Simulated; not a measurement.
# SiF, r2SCAN: a self-consistent calculation at fixed positions

Program: an electronic-structure code (development build), plane waves with its own PAW datasets. The system is an isolated atom, molecule or cluster in a periodic box.

## Input

Lengths are in Å, energies in eV and positions fractional. Keys for the starting density, mixing and convergence are left out.

```yaml
crystal:
  lattice:
    - [12.136706, 0.0, 0.0]
    - [0.0, 12.662575, 0.0]
    - [0.0, 0.0, 11.483179]
  atoms:
    - { symbol: Si, position: [0.250626, 0.10348, 0.304161] }
    - { symbol: F, position: [0.179351, 0.000667, 0.417828] }
kpoints:
  mp_grid: { grid: [1, 1, 1], shift: [0.0, 0.0, 0.0] }
magnetization:
  spin_polarized: false
scf:
  occupations: { method: fermi_dirac }
  lower_state_search: "off"
hamiltonian:
  pseudopotentials: { kind: paw }
  xc: r2scan
basis:
  ecutwfc: 500
```

## Result

- Free energy: -1444.8899 eV per cell, -722.4449 eV per atom (its zero depends on the PAW datasets)
- Energy extrapolated to zero smearing: -1444.7774 eV per cell
- Valence electrons: 11
- k-points at the start of the run: 1
- Spin: not polarised

Electrons near each atom are the smooth valence density's integral over a sphere (radii in Å: Si 1.40, F 0.96). The spheres may overlap, only waves up to 11 Å⁻¹ are summed, and the values aren't ionic charges.

| Atom | Electrons |
|---|---|
| Si 1 | 2.59 |
| F 2 | 6.61 |

Long-wave Fourier components of the smooth valence density, as its integral over the cell times exp(-iG·r), in electrons:

| h k l | d, Å | Re | Im |
|---|---|---|---|
| 0 1 0 | 12.663 | 9.89 | -2.09 |
| 1 0 0 | 12.137 | 3.07 | -9.86 |
| 0 0 1 | 11.483 | -7.35 | -6.68 |
| 1 1 0 | 8.762 | 1.10 | -8.85 |
| 1 -1 0 | 8.762 | 4.94 | -8.85 |
| 0 1 1 | 8.506 | -8.72 | -5.14 |
| 0 1 -1 | 8.506 | -5.15 | 6.42 |
| 1 0 1 | 8.341 | -8.65 | 5.07 |
| 1 0 -1 | 8.341 | 3.40 | 8.01 |
| 1 1 1 | 6.966 | -7.19 | 6.36 |
| 1 1 -1 | 6.966 | 3.19 | 5.97 |
| 1 -1 1 | 6.966 | -8.38 | 3.08 |
| 1 -1 -1 | 6.966 | 2.04 | 9.26 |
| 0 2 0 | 6.331 | 7.53 | -2.64 |

This state isn't known to be the ground state.
